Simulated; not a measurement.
# NdAs, r2SCAN: a self-consistent calculation at fixed positions

Program: an electronic-structure code (development build), plane waves with its own PAW datasets. The cell is a known structure type with other elements put in, at an estimated volume. It was generated, and needn't be a real material.

## Input

Lengths are in Å, energies in eV and positions fractional. Keys for the starting density, mixing and convergence are left out.

```yaml
crystal:
  lattice:
    - [0.0, 3.001497, 3.001497]
    - [3.001497, 0.0, 3.001497]
    - [3.001497, 3.001497, 0.0]
  atoms:
    - { symbol: Nd, position: [0.0, 0.0, 0.0] }
    - { symbol: As, position: [0.5, 0.5, 0.5] }
kpoints:
  mp_grid: { grid: [5, 5, 5], shift: [0.0, 0.0, 0.0] }
magnetization:
  spin_polarized: false
scf:
  occupations: { method: cold, width: 0.0155 }
hamiltonian:
  pseudopotentials: { kind: paw }
  xc: r2scan
basis:
  ecutwfc: 500
```

## Result

- Free energy: -12210.1481 eV per cell, -6105.0741 eV per atom (its zero depends on the PAW datasets)
- Energy extrapolated to zero smearing: -12210.1481 eV per cell
- Valence electrons: 29
- k-points at the start of the run: 63 (the crystal's symmetry wasn't imposed)
- Spin: not polarised

Electrons near each atom are the smooth valence density's integral over a sphere (radii in Å: Nd 1.40, As 1.40). The spheres may overlap, only waves up to 11 Å⁻¹ are summed, and the values aren't ionic charges.

| Atom | Electrons |
|---|---|
| Nd 1 | 11.46 |
| As 2 | 14.25 |

Long-wave Fourier components of the smooth valence density, as its integral over the cell times exp(-iG·r), in electrons:

| h k l | d, Å | Re | Im |
|---|---|---|---|
| 0 0 1 | 3.466 | -3.43 | 0.00 |
| 0 1 0 | 3.466 | -3.43 | 0.00 |
| 1 0 0 | 3.466 | -3.43 | 0.00 |
| 1 1 1 | 3.466 | -3.43 | 0.00 |
| 0 1 1 | 3.002 | 16.6 | 0.00 |
| 1 0 1 | 3.002 | 16.6 | 0.00 |
| 1 1 0 | 3.002 | 16.6 | 0.00 |
| 0 1 -1 | 2.122 | 11.2 | 0.00 |
| 1 0 -1 | 2.122 | 11.2 | 0.00 |
| 1 1 2 | 2.122 | 11.2 | 0.00 |
| 1 2 1 | 2.122 | 11.2 | 0.00 |
| 1 -1 0 | 2.122 | 11.2 | 0.00 |
| 2 1 1 | 2.122 | 11.2 | 0.00 |
| 0 1 2 | 1.810 | -3.97 | 0.00 |

This state isn't known to be the ground state.
